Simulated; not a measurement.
# Rh3In3Tm3, a composed functional: a self-consistent calculation at fixed positions

Program: an electronic-structure code (development build), plane waves with its own PAW datasets. The cell is a slab in vacuum. It was generated, and needn't be a real material.

## Input

Lengths are in Å, energies in eV and positions fractional. Keys for the starting density, mixing and convergence are left out.

```yaml
crystal:
  lattice:
    - [3.834606, 0.0, 0.0]
    - [-0.14034, 7.333741, 0.0]
    - [0.0, 0.0, 22.05188377]
  atoms:
    - { symbol: Rh, position: [0.565243, 0.389988, 0.6145454] }
    - { symbol: In, position: [0.023366, 0.794862, 0.3854546] }
    - { symbol: In, position: [0.051276, 0.685619, 0.60171526] }
    - { symbol: In, position: [0.961838, 0.284121, 0.52931524] }
    - { symbol: Tm, position: [0.459571, 0.623072, 0.51301814] }
    - { symbol: Tm, position: [0.513522, 0.043777, 0.61199142] }
    - { symbol: Tm, position: [0.499933, 0.132682, 0.42851173] }
    - { symbol: Rh, position: [0.939678, 0.422176, 0.42038222] }
    - { symbol: Rh, position: [0.992135, 0.968735, 0.51512302] }
kpoints:
  mp_grid: { grid: [5, 3, 1], shift: [0.0, 0.0, 0.0] }
magnetization:
  spin_polarized: false
scf:
  occupations: { method: cold, width: 0.0147 }
  lower_state_search: "off"
hamiltonian:
  pseudopotentials: { kind: paw }
  xc: { exchange: { b88: 0.54, pbe: 0.46 }, correlation: pbe }
efield:
  axis: 3
  dipole_correction: true
  amplitude: 0.244
basis:
  ecutwfc: 420
```

## Result

- Free energy: -74847.7253 eV per cell, -8316.4139 eV per atom (its zero depends on the PAW datasets)
- Energy extrapolated to zero smearing: -74847.7270 eV per cell
- Valence electrons: 159
- k-points at the start of the run: 8
- Spin: not polarised

Electrons near each atom are the smooth valence density's integral over a sphere (radii in Å: Rh 1.40, In 1.40, Tm 1.40). The spheres may overlap, only waves up to 11 Å⁻¹ are summed, and the values aren't ionic charges.

| Atom | Electrons |
|---|---|
| Rh 1 | 16.25 |
| In 2 | 11.36 |
| In 3 | 11.64 |
| In 4 | 11.93 |
| Tm 5 | 21.04 |
| Tm 6 | 21.04 |
| Tm 7 | 20.95 |
| Rh 8 | 16.17 |
| Rh 9 | 16.39 |

Long-wave Fourier components of the smooth valence density, as the integral over the cell of the density times exp(-iG·r), in electrons:

| h k l | d, Å | Re | Im |
|---|---|---|---|
| 0 0 1 | 22.052 | -137 | 12.8 |
| 0 0 2 | 11.026 | 83.2 | -17.7 |
| 0 0 3 | 7.351 | -21.5 | 12.0 |
| 0 1 0 | 7.334 | 4.91 | -10.4 |
| 0 1 1 | 6.959 | -2.07 | 9.34 |
| 0 1 -1 | 6.959 | -5.09 | 8.33 |
| 0 1 2 | 6.106 | 1.21 | -4.97 |
| 0 1 -2 | 6.106 | -0.73 | -3.66 |
| 0 0 4 | 5.513 | -22.5 | 0.15 |
| 0 1 3 | 5.192 | -4.64 | -2.46 |
| 0 1 -3 | 5.192 | 11.7 | -2.44 |
| 0 0 5 | 4.410 | 35.9 | -10.4 |
| 0 1 4 | 4.407 | 10.8 | 11.8 |
| 0 1 -4 | 4.407 | -22.8 | 8.36 |

This state isn't known to be the ground state. Spin polarisation was switched off, and a magnetic state may lie much lower.
